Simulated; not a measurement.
# Na4Mg2Pb2, a composed functional: a self-consistent calculation at fixed positions

Program: an electronic-structure code (development build), plane waves with its own PAW datasets. The cell is strained, with displaced atoms. It was generated, and needn't be a real material.

## Input

Lengths are in Å, energies in eV and positions fractional. Keys for the starting density, mixing and convergence are left out.

```yaml
crystal:
  lattice:
    - [5.137236, -0.005423, -0.005094]
    - [-2.573314, 4.431791, 0.000861]
    - [-0.010139, -0.003874, 10.285329]
  atoms:
    - { symbol: Na, position: [0.315665, 0.616322, 0.562897] }
    - { symbol: Na, position: [0.646246, 0.379772, 0.05804] }
    - { symbol: Na, position: [0.306665, 0.681966, 0.919121] }
    - { symbol: Na, position: [0.666823, 0.344827, 0.407512] }
    - { symbol: Mg, position: [0.002586, 0.017514, 0.259631] }
    - { symbol: Mg, position: [0.01732, 0.030025, 0.760442] }
    - { symbol: Pb, position: [0.314761, 0.648013, 0.246999] }
    - { symbol: Pb, position: [0.612194, 0.299388, 0.714384] }
kpoints:
  mp_grid: { grid: [4, 4, 2], shift: [0.5, 0.0, 0.0] }
magnetization:
  spin_polarized: false
scf:
  occupations: { method: fermi_dirac, width: 0.067 }
  lower_state_search: "off"
hamiltonian:
  pseudopotentials: { kind: paw }
  xc: { exchange: r2scan, correlation: pbe }
basis:
  ecutwfc: 500
```

## Result

- Free energy: -33646.8690 eV per cell, -4205.8586 eV per atom (its zero depends on the PAW datasets)
- Energy extrapolated to zero smearing: -33646.8623 eV per cell
- Valence electrons: 84
- k-points at the start of the run: 16
- Spin: not polarised

Electrons near each atom are the smooth valence density's integral over a sphere (radii in Å: Na 1.40, Mg 1.40, Pb 1.40). The spheres may overlap, only waves up to 11 Å⁻¹ are summed, and the values aren't ionic charges.

| Atom | Electrons |
|---|---|
| Na 1 | 8.25 |
| Na 2 | 8.20 |
| Na 3 | 8.22 |
| Na 4 | 8.25 |
| Mg 5 | 8.80 |
| Mg 6 | 8.81 |
| Pb 7 | 12.15 |
| Pb 8 | 12.14 |

Long-wave Fourier components of the smooth valence density, as its integral over the cell times exp(-iG·r), in electrons:

| h k l | d, Å | Re | Im |
|---|---|---|---|
| 0 0 1 | 10.285 | -2.23 | -0.62 |
| 0 0 2 | 5.143 | -19.8 | -0.06 |
| 1 -1 0 | 4.448 | -4.76 | -0.97 |
| 1 0 0 | 4.440 | -9.81 | -5.31 |
| 0 1 0 | 4.429 | -11.8 | -3.49 |
| 1 -1 -1 | 4.085 | -5.75 | -0.90 |
| 1 -1 1 | 4.081 | 6.39 | -1.20 |
| 1 0 -1 | 4.079 | 3.97 | 0.95 |
| 1 0 1 | 4.073 | -1.97 | -3.55 |
| 0 1 -1 | 4.069 | -5.91 | 0.41 |
| 0 1 1 | 4.067 | 8.75 | 7.31 |
| 0 0 3 | 3.428 | 6.78 | 2.21 |
| 1 -1 -2 | 3.366 | -11.8 | -0.39 |
| 1 0 -2 | 3.364 | -14.7 | -1.95 |

This state isn't known to be the ground state.
